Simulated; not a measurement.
# BaS2Cu2, r2SCAN with spin-orbit coupling: a self-consistent calculation at fixed positions

Program: an electronic-structure code (development build), plane waves with its own PAW datasets. The cell is a known structure type with other elements put in, then strained and with its atoms displaced. It was generated, and needn't be a real material.

## Input

Lengths are in Å, energies in eV and positions fractional. Keys for the starting density, mixing and convergence are left out.

```yaml
crystal:
  lattice:
    - [0.039207, 3.922125, 0.102588]
    - [3.75584, 0.039207, -0.032051]
    - [1.949827, 1.813256, -6.173046]
  atoms:
    - { symbol: Ba, position: [0.005006, 0.041281, 0.027748] }
    - { symbol: S, position: [0.385724, 0.340411, 0.296453] }
    - { symbol: S, position: [0.61376, 0.617764, 0.755746] }
    - { symbol: Cu, position: [0.722311, 0.21765, 0.522575], spin: 1, spin_axis: [0.29003, 0.26972, -0.91822] }
    - { symbol: Cu, position: [0.21562, 0.704392, 0.497524], spin: 1, spin_axis: [0.29003, 0.26972, -0.91822] }
kpoints:
  mp_grid: { grid: [5, 5, 3], shift: [0.5, 0.5, 0.0] }
magnetization:
  noncollinear: true
  spin_orbit: true
scf:
  occupations: { method: fermi_dirac }
hamiltonian:
  pseudopotentials: { kind: paw_fr }
  xc: r2scan
basis:
  ecutwfc: 500
```

## Result

- Free energy: -21026.3336 eV per cell, -4205.2667 eV per atom (its zero depends on the PAW datasets)
- Energy extrapolated to zero smearing: -21026.3335 eV per cell
- Valence electrons: 60
- k-points at the start of the run: 75
- Spin: spinor wavefunctions, with every site's spin moment under 0.01 μB

Electrons near each atom are the smooth valence density's integral over a sphere (radii in Å: Ba 1.40, S 1.32, Cu 1.40). The spheres may overlap, only waves up to 11 Å⁻¹ are summed, and the values aren't ionic charges.

| Atom | Electrons |
|---|---|
| Ba 1 | 7.42 |
| S 2 | 5.65 |
| S 3 | 5.50 |
| Cu 4 | 18.82 |
| Cu 5 | 18.77 |

Long-wave Fourier components of the smooth valence density, as its integral over the cell times exp(-iG·r), in electrons:

| h k l | d, Å | Re | Im |
|---|---|---|---|
| 0 0 1 | 6.201 | -29.2 | 1.15 |
| 1 0 0 | 3.794 | -0.04 | -0.02 |
| 1 0 1 | 3.679 | -2.47 | -0.75 |
| 0 1 1 | 3.612 | 3.14 | -1.12 |
| 0 1 0 | 3.576 | -1.33 | -2.07 |
| 0 0 2 | 3.100 | 27.2 | -3.09 |
| 1 0 -1 | 2.922 | 8.54 | 1.52 |
| 0 1 2 | 2.804 | 0.57 | -3.12 |
| 1 0 2 | 2.771 | 11.5 | -2.01 |
| 0 1 -1 | 2.755 | 5.44 | 0.54 |
| 1 1 1 | 2.740 | -18.7 | -11.6 |
| 1 -1 0 | 2.683 | -20.8 | 1.42 |
| 1 1 0 | 2.529 | 26.4 | 10.7 |
| 1 -1 -1 | 2.507 | 28.8 | 1.24 |

This state isn't known to be the ground state.
